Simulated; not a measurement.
# Tm4H12, PBE: a self-consistent calculation at fixed positions

Program: an electronic-structure code (development build), plane waves with its own PAW datasets. The cell is a known structure type with other elements put in, then strained and with its atoms displaced. It was generated, and needn't be a real material.

## Input

Lengths are in Å, energies in eV and positions fractional. Keys for the starting density, mixing and convergence are left out.

```yaml
crystal:
  lattice:
    - [5.664003, 0.017396, 0.029928]
    - [0.018749, 6.114064, 0.047108]
    - [0.020632, 0.030133, 3.881813]
  atoms:
    - { symbol: Tm, position: [0.372295, 0.243624, 0.099116] }
    - { symbol: Tm, position: [0.13724, 0.791985, 0.541339] }
    - { symbol: Tm, position: [0.905405, 0.260468, 0.420215] }
    - { symbol: Tm, position: [0.641045, 0.718142, 0.910444] }
    - { symbol: H, position: [0.463843, 0.240273, 0.567708] }
    - { symbol: H, position: [0.99344, 0.759731, 0.02844] }
    - { symbol: H, position: [0.020365, 0.214214, 0.919265] }
    - { symbol: H, position: [0.49237, 0.733234, 0.371375] }
    - { symbol: H, position: [0.183832, 0.084148, 0.375249] }
    - { symbol: H, position: [0.323421, 0.930179, 0.829875] }
    - { symbol: H, position: [0.629849, 0.464795, 0.119223] }
    - { symbol: H, position: [0.848703, 0.590901, 0.612001] }
    - { symbol: H, position: [0.834931, 0.913804, 0.626806] }
    - { symbol: H, position: [0.638966, 0.048028, 0.124782] }
    - { symbol: H, position: [0.324332, 0.59441, 0.89861] }
    - { symbol: H, position: [0.166575, 0.4335, 0.421642] }
kpoints:
  mp_grid: { grid: [3, 3, 5], shift: [0.5, 0.0, 0.5] }
magnetization:
  spin_polarized: false
scf:
  occupations: { method: fermi_dirac }
  lower_state_search: "off"
hamiltonian:
  pseudopotentials: { kind: paw }
  xc: pbe
basis:
  ecutwfc: 420
```

## Result

- Free energy: -51836.0431 eV per cell, -3239.7527 eV per atom (its zero depends on the PAW datasets)
- Energy extrapolated to zero smearing: -51835.3543 eV per cell
- Valence electrons: 104
- k-points at the start of the run: 23
- Spin: not polarised

Electrons near each atom are the smooth valence density's integral over a sphere (radii in Å: Tm 1.40, H 0.66). The spheres may overlap, only waves up to 11 Å⁻¹ are summed, and the values aren't ionic charges.

| Atom | Electrons |
|---|---|
| Tm 1 | 21.23 |
| Tm 2 | 21.24 |
| Tm 3 | 21.09 |
| Tm 4 | 21.30 |
| H 5 | 0.69 |
| H 6 | 0.69 |
| H 7 | 0.70 |
| H 8 | 0.68 |
| H 9 | 0.83 |
| H 10 | 0.73 |
| H 11 | 0.78 |
| H 12 | 0.75 |
| H 13 | 0.73 |
| H 14 | 0.69 |
| H 15 | 0.68 |
| H 16 | 0.73 |

Long-wave Fourier components of the smooth valence density, as its integral over the cell times exp(-iG·r), in electrons:

| h k l | d, Å | Re | Im |
|---|---|---|---|
| 0 1 0 | 6.113 | 1.00 | -0.44 |
| 1 0 0 | 5.664 | 2.85 | -3.64 |
| 1 1 0 | 4.167 | -0.05 | -9.88 |
| 1 -1 0 | 4.142 | 8.21 | -5.48 |
| 0 0 1 | 3.881 | -3.37 | -4.64 |
| 0 1 1 | 3.300 | -36.2 | -0.41 |
| 0 1 -1 | 3.254 | 25.5 | -0.02 |
| 1 0 1 | 3.217 | -45.7 | 3.62 |
| 1 0 -1 | 3.186 | -33.8 | 7.10 |
| 0 2 0 | 3.057 | -59.2 | 1.78 |
| 1 1 1 | 2.866 | -31.7 | 4.54 |
| 1 -1 -1 | 2.836 | 35.9 | -4.24 |
| 2 0 0 | 2.832 | 0.17 | -0.53 |
| 1 -1 1 | 2.828 | 34.4 | 1.95 |

This state isn't known to be the ground state.
